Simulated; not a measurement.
# Lu2Zn2Br2S4, r2SCAN: a self-consistent calculation at fixed positions

Program: an electronic-structure code (development build), plane waves with its own PAW datasets. The cell is a known structure type with other elements put in, then strained and with its atoms displaced. It was generated, and needn't be a real material.

## Input

Lengths are in Å, energies in eV and positions fractional. Keys for the starting density, mixing and convergence are left out.

```yaml
crystal:
  lattice:
    - [-0.029639, 3.80042, 0.017992]
    - [6.272455, -1.948984, 0.047614]
    - [0.096508, -0.045619, -9.322809]
  atoms:
    - { symbol: Lu, position: [0.26607, 0.592902, 0.289401] }
    - { symbol: Lu, position: [0.726518, 0.446997, 0.690663] }
    - { symbol: Zn, position: [0.032256, 0.035713, 0.000307] }
    - { symbol: Zn, position: [0.059079, 0.003452, 0.501629] }
    - { symbol: Br, position: [0.334594, 0.747749, 0.91256] }
    - { symbol: Br, position: [0.617571, 0.281889, 0.060325] }
    - { symbol: S, position: [0.395033, 0.705809, 0.555261] }
    - { symbol: S, position: [0.693262, 0.264543, 0.418815] }
    - { symbol: S, position: [0.883866, 0.829572, 0.272283] }
    - { symbol: S, position: [0.149792, 0.184484, 0.771742] }
kpoints:
  mp_grid: { grid: [5, 3, 2], shift: [0.5, 0.0, 0.5] }
magnetization:
  spin_polarized: false
scf:
  occupations: { method: gaussian, width: 0.0591 }
  lower_state_search: "off"
hamiltonian:
  pseudopotentials: { kind: paw }
  xc: r2scan
basis:
  ecutwfc: 500
```

## Result

- Free energy: -45361.0576 eV per cell, -4536.1058 eV per atom (its zero depends on the PAW datasets)
- Energy extrapolated to zero smearing: -45361.0576 eV per cell
- Valence electrons: 112
- k-points at the start of the run: 15
- Spin: not polarised

Electrons near each atom are the smooth valence density's integral over a sphere (radii in Å: Lu 1.40, Zn 1.40, Br 1.40, S 1.32). The spheres may overlap, only waves up to 11 Å⁻¹ are summed, and the values aren't ionic charges.

| Atom | Electrons |
|---|---|
| Lu 1 | 22.97 |
| Lu 2 | 22.79 |
| Zn 3 | 11.14 |
| Zn 4 | 10.95 |
| Br 5 | 6.12 |
| Br 6 | 6.19 |
| S 7 | 5.44 |
| S 8 | 5.34 |
| S 9 | 5.59 |
| S 10 | 5.48 |

Long-wave Fourier components of the smooth valence density, as its integral over the cell times exp(-iG·r), in electrons:

| h k l | d, Å | Re | Im |
|---|---|---|---|
| 0 0 1 | 9.323 | -13.2 | -0.64 |
| 0 1 0 | 6.257 | -17.0 | 2.10 |
| 0 1 1 | 5.198 | 29.9 | -5.66 |
| 0 1 -1 | 5.193 | -5.87 | -2.34 |
| 0 0 2 | 4.662 | -10.4 | -0.04 |
| 0 1 2 | 3.740 | 30.7 | -0.90 |
| 0 1 -2 | 3.736 | 51.0 | -13.1 |
| 1 -1 0 | 3.652 | 2.41 | -4.78 |
| 1 0 0 | 3.620 | 8.63 | -5.37 |
| 1 -1 -1 | 3.412 | -23.6 | -2.24 |
| 1 -1 1 | 3.389 | 30.1 | 8.54 |
| 1 0 -1 | 3.385 | 26.2 | -1.08 |
| 1 0 1 | 3.365 | -23.7 | -3.98 |
| 0 2 0 | 3.129 | 22.1 | -9.04 |

This state isn't known to be the ground state.
